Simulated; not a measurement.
# Cl6CdTi, PBE with spin-orbit coupling: a self-consistent calculation at fixed positions

Program: an electronic-structure code (development build), plane waves with its own PAW datasets. The cell is a known structure type with other elements put in, at an estimated volume. It was generated, and needn't be a real material.

## Input

Lengths are in Å, energies in eV and positions fractional. Keys for the starting density, mixing and convergence are left out.

```yaml
crystal:
  lattice:
    - [6.680846, 0.0, 0.0]
    - [-3.340423, 5.785788, 0.0]
    - [-3.340423, 1.928596, 5.895598]
  atoms:
    - { symbol: Cl, position: [0.385, 0.96, 0.21] }
    - { symbol: Cl, position: [0.04, 0.215, 0.21] }
    - { symbol: Cl, position: [0.785, 0.615, 0.21] }
    - { symbol: Cl, position: [0.615, 0.04, 0.79] }
    - { symbol: Cl, position: [0.96, 0.785, 0.79] }
    - { symbol: Cl, position: [0.215, 0.385, 0.79] }
    - { symbol: Cd, position: [0.0, 0.0, 0.0] }
    - { symbol: Ti, position: [0.5, 0.5, 0.5] }
kpoints:
  mp_grid: { grid: [4, 4, 3], shift: [0.5, 0.5, 0.0] }
magnetization:
  noncollinear: true
  spin_orbit: true
scf:
  occupations: { method: fermi_dirac, width: 0.0252 }
hamiltonian:
  pseudopotentials: { kind: paw_fr }
  xc: pbe
basis:
  ecutwfc: 420
```

## Result

- Free energy: -17236.8305 eV per cell, -2154.6038 eV per atom (its zero depends on the PAW datasets)
- Energy extrapolated to zero smearing: -17236.8302 eV per cell
- Valence electrons: 74
- k-points at the start of the run: 24
- Spin: spinor wavefunctions, with every site's spin moment under 0.01 μB

Electrons near each atom are the smooth valence density's integral over a sphere (radii in Å: Cl 1.28, Cd 1.40, Ti 1.40). The spheres may overlap, only waves up to 11 Å⁻¹ are summed, and the values aren't ionic charges.

| Atom | Electrons |
|---|---|
| Cl 1 | 6.15 |
| Cl 2 | 6.15 |
| Cl 3 | 6.15 |
| Cl 4 | 6.15 |
| Cl 5 | 6.15 |
| Cl 6 | 6.15 |
| Cd 7 | 19.19 |
| Ti 8 | 9.98 |

Long-wave Fourier components of the smooth valence density, as its integral over the cell times exp(-iG·r), in electrons:

| h k l | d, Å | Re | Im |
|---|---|---|---|
| 0 0 1 | 5.896 | 16.5 | 0.00 |
| 0 1 0 | 5.499 | 12.7 | 0.00 |
| 1 0 0 | 5.499 | 12.7 | 0.00 |
| 1 -1 -1 | 5.499 | 12.7 | 0.00 |
| 0 1 1 | 4.842 | 26.2 | 0.00 |
| 1 0 -1 | 4.842 | 26.2 | 0.00 |
| 1 -1 0 | 4.842 | 26.3 | 0.00 |
| 1 0 1 | 3.513 | 23.8 | 0.00 |
| 0 1 -1 | 3.513 | 23.8 | 0.00 |
| 1 -1 -2 | 3.513 | 23.8 | 0.00 |
| 1 1 0 | 3.340 | 10.7 | 0.00 |
| 1 -2 -1 | 3.340 | 10.7 | 0.00 |
| 2 -1 -1 | 3.340 | 10.7 | 0.00 |
| 0 1 2 | 3.018 | 3.39 | 0.00 |

A later search on this cell and these settings reached a state 5.3 meV per atom lower, so the state above isn't the ground state.
